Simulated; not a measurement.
# WCu2S4, r2SCAN: a self-consistent calculation at fixed positions

Program: an electronic-structure code (development build), plane waves with its own PAW datasets. The cell matches entry 7117863 of the Crystallography Open Database, at 1.038 times its volume per atom.

## Input

Lengths are in Å, energies in eV and positions fractional. Keys for the starting density, mixing and convergence are left out.

```yaml
crystal:
  lattice:
    - [0.0, 5.512999, 0.0]
    - [5.512999, 0.0, 0.0]
    - [2.756499, 2.756499, -5.097895]
  atoms:
    - { symbol: W, position: [0.0, 0.0, 0.0] }
    - { symbol: Cu, position: [0.0, 0.5, 0.0] }
    - { symbol: Cu, position: [0.5, 0.0, 0.0] }
    - { symbol: S, position: [0.357, 0.357, 0.7622] }
    - { symbol: S, position: [0.643, 0.1192, 0.2378] }
    - { symbol: S, position: [0.8808, 0.8808, 0.7622] }
    - { symbol: S, position: [0.1192, 0.643, 0.2378] }
kpoints:
  mp_grid: { grid: [4, 4, 4], shift: [0.0, 0.0, 0.5] }
magnetization:
  spin_polarized: false
scf:
  occupations: { method: fermi_dirac }
  lower_state_search: "off"
hamiltonian:
  pseudopotentials: { kind: paw }
  xc: r2scan
basis:
  ecutwfc: 500
```

## Result

- Free energy: -27286.7881 eV per cell, -3898.1126 eV per atom (its zero depends on the PAW datasets)
- Energy extrapolated to zero smearing: -27286.7880 eV per cell
- Valence electrons: 76
- k-points at the start of the run: 11
- Spin: not polarised

Electrons near each atom are the smooth valence density's integral over a sphere (radii in Å: W 1.40, Cu 1.40, S 1.32). The spheres may overlap, only waves up to 11 Å⁻¹ are summed, and the values aren't ionic charges.

| Atom | Electrons |
|---|---|
| W 1 | 12.88 |
| Cu 2 | 18.89 |
| Cu 3 | 18.89 |
| S 4 | 5.52 |
| S 5 | 5.52 |
| S 6 | 5.52 |
| S 7 | 5.52 |

Long-wave Fourier components of the smooth valence density, as its integral over the cell times exp(-iG·r), in electrons:

| h k l | d, Å | Re | Im |
|---|---|---|---|
| 0 0 1 | 5.098 | 46.4 | 0.00 |
| 0 1 0 | 4.849 | 11.5 | 0.00 |
| 0 1 1 | 4.849 | 11.5 | 0.00 |
| 1 0 0 | 4.849 | 11.5 | 0.00 |
| 1 0 1 | 4.849 | 11.5 | 0.00 |
| 1 1 1 | 3.898 | -22.7 | 0.00 |
| 1 -1 0 | 3.898 | -22.7 | 0.00 |
| 1 1 0 | 3.097 | -22.0 | 10.9 |
| 1 -1 1 | 3.097 | -22.0 | 10.9 |
| 1 -1 -1 | 3.097 | -22.0 | -10.9 |
| 1 1 2 | 3.097 | -22.0 | -10.9 |
| 0 1 -1 | 2.893 | 6.46 | 0.00 |
| 1 0 -1 | 2.893 | 6.46 | 0.00 |
| 0 1 2 | 2.893 | 6.46 | 0.00 |

This state isn't known to be the ground state.
